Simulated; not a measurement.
# B8Ir2, HSE06: a self-consistent calculation at fixed positions

Program: an electronic-structure code (development build), plane waves with its own PAW datasets. The cell is a known structure type with other elements put in, at an estimated volume. It was generated, and needn't be a real material.

## Input

Lengths are in Å, energies in eV and positions fractional. Keys for the starting density, mixing and convergence are left out.

```yaml
crystal:
  lattice:
    - [-3.039962, 3.039962, 2.794184]
    - [3.039962, -3.039962, 2.794184]
    - [3.039962, 3.039962, -2.794184]
  atoms:
    - { symbol: B, position: [0.2351, 0.9308, 0.3043] }
    - { symbol: B, position: [0.6808, 0.8765, 0.1957] }
    - { symbol: B, position: [0.6265, 0.9308, 0.6957] }
    - { symbol: B, position: [0.6808, 0.4851, 0.8043] }
    - { symbol: B, position: [0.5149, 0.3192, 0.1957] }
    - { symbol: B, position: [0.0692, 0.7649, 0.6957] }
    - { symbol: B, position: [0.1235, 0.3192, 0.8043] }
    - { symbol: B, position: [0.0692, 0.3735, 0.3043] }
    - { symbol: Ir, position: [0.0, 0.0, 0.0] }
    - { symbol: Ir, position: [0.75, 0.25, 0.5] }
kpoints:
  mp_grid: { grid: [3, 3, 3], shift: [0, 0, 0] }
magnetization:
  spin_polarized: false
scf:
  occupations: { method: fermi_dirac }
hamiltonian:
  pseudopotentials: { kind: paw }
  xc: hse06
basis:
  ecutwfc: 420
```

## Result

The hybrid ran on the mesh above. Its free energy and density were then corrected to a 5×5×4 mesh, by adding the change that a PBE run showed between the two meshes.

- Free energy: -25102.8693 eV per cell, -2510.2869 eV per atom (its zero depends on the PAW datasets)
- Valence electrons: 58
- k-points at the start of the run: 6
- Spin: not polarised

Electrons near each atom are the smooth valence density's integral over a sphere (radii in Å: B 1.15, Ir 1.40). The spheres may overlap, only waves up to 11 Å⁻¹ are summed, and the values aren't ionic charges.

| Atom | Electrons |
|---|---|
| B 1 | 2.91 |
| B 2 | 2.91 |
| B 3 | 2.91 |
| B 4 | 2.91 |
| B 5 | 2.91 |
| B 6 | 2.91 |
| B 7 | 2.91 |
| B 8 | 2.91 |
| Ir 9 | 17.66 |
| Ir 10 | 17.66 |

Long-wave Fourier components of the smooth valence density, as its integral over the cell times exp(-iG·r), in electrons:

| h k l | d, Å | Re | Im |
|---|---|---|---|
| 0 1 0 | 4.114 | 12.8 | -12.8 |
| 0 1 -1 | 4.114 | 12.8 | 12.8 |
| 1 0 0 | 4.114 | 12.8 | 12.8 |
| 1 0 -1 | 4.114 | 12.8 | -12.8 |
| 1 -1 -1 | 3.040 | 21.4 | 0.00 |
| 1 -1 1 | 3.040 | 21.4 | 0.00 |
| 0 1 1 | 2.445 | 6.49 | 6.49 |
| 1 -2 0 | 2.445 | 6.49 | -6.49 |
| 1 -2 1 | 2.445 | 6.49 | 6.49 |
| 2 -1 -1 | 2.445 | 6.49 | 6.49 |
| 0 1 -2 | 2.445 | 6.49 | -6.49 |
| 1 0 1 | 2.445 | 6.49 | -6.49 |
| 1 0 -2 | 2.445 | 6.49 | 6.49 |
| 2 -1 0 | 2.445 | 6.49 | -6.49 |

This state isn't known to be the ground state.
